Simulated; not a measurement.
# F6KRb2Bi, PBE: a self-consistent calculation at fixed positions

Program: an electronic-structure code (development build), plane waves with its own PAW datasets. The cell is a slab in vacuum. It was generated, and needn't be a real material.

## Input

Lengths are in Å, energies in eV and positions fractional. Keys for the starting density, mixing and convergence are left out.

```yaml
crystal:
  lattice:
    - [6.812459, 0.0, 0.0]
    - [-3.203904, 5.564524, 0.0]
    - [0.0, 0.0, 16.926756]
  atoms:
    - { symbol: F, position: [0.441124, 0.034252, 0.200728] }
    - { symbol: F, position: [0.8317, 0.193266, 0.034757] }
    - { symbol: F, position: [0.814841, 0.74328, 0.046214] }
    - { symbol: F, position: [0.446497, 0.548958, 0.205294] }
    - { symbol: F, position: [0.275494, 0.208242, 0.026528] }
    - { symbol: F, position: [0.979249, 0.552203, 0.21623] }
    - { symbol: K, position: [0.638205, 0.352794, 0.131502] }
    - { symbol: Rb, position: [0.301892, 0.748184, 0.036478] }
    - { symbol: Rb, position: [0.005035, 0.083323, 0.196585] }
    - { symbol: Bi, position: [0.302638, 0.731409, 0.283938] }
kpoints:
  mp_grid: { grid: [3, 3, 1], shift: [0.0, 0.0, 0.0] }
magnetization:
  spin_polarized: false
scf:
  occupations: { method: fermi_dirac }
  lower_state_search: "off"
hamiltonian:
  pseudopotentials: { kind: paw }
  xc: pbe
basis:
  ecutwfc: 420
```

## Result

- Free energy: -25320.6407 eV per cell, -2532.0641 eV per atom (its zero depends on the PAW datasets)
- Energy extrapolated to zero smearing: -25320.4326 eV per cell
- Valence electrons: 84
- k-points at the start of the run: 5
- Spin: not polarised

Electrons near each atom are the smooth valence density's integral over a sphere (radii in Å: F 0.96, K 1.40, Rb 1.40, Bi 1.40). The spheres may overlap, only waves up to 11 Å⁻¹ are summed, and the values aren't ionic charges.

| Atom | Electrons |
|---|---|
| F 1 | 6.67 |
| F 2 | 6.53 |
| F 3 | 6.53 |
| F 4 | 6.62 |
| F 5 | 6.53 |
| F 6 | 6.64 |
| K 7 | 7.98 |
| Rb 8 | 7.42 |
| Rb 9 | 7.43 |
| Bi 10 | 12.60 |

Long-wave Fourier components of the smooth valence density, as its integral over the cell times exp(-iG·r), in electrons:

| h k l | d, Å | Re | Im |
|---|---|---|---|
| 0 0 1 | 16.927 | 40.5 | -55.4 |
| 0 0 2 | 8.463 | -10.8 | -30.5 |
| 1 0 0 | 5.904 | -4.93 | -10.8 |
| 1 -1 0 | 5.716 | -10.9 | 0.25 |
| 0 0 3 | 5.642 | 2.33 | 5.69 |
| 1 0 1 | 5.574 | -9.84 | 9.32 |
| 1 0 -1 | 5.574 | 10.4 | -1.69 |
| 0 1 0 | 5.564 | -2.32 | 5.82 |
| 1 -1 1 | 5.415 | 3.69 | 7.69 |
| 1 -1 -1 | 5.415 | 2.67 | -15.2 |
| 0 1 1 | 5.286 | 9.37 | -2.07 |
| 0 1 -1 | 5.286 | -5.71 | -10.9 |
| 1 0 2 | 4.842 | 13.5 | 12.6 |
| 1 0 -2 | 4.842 | -2.99 | 9.41 |

This state isn't known to be the ground state.
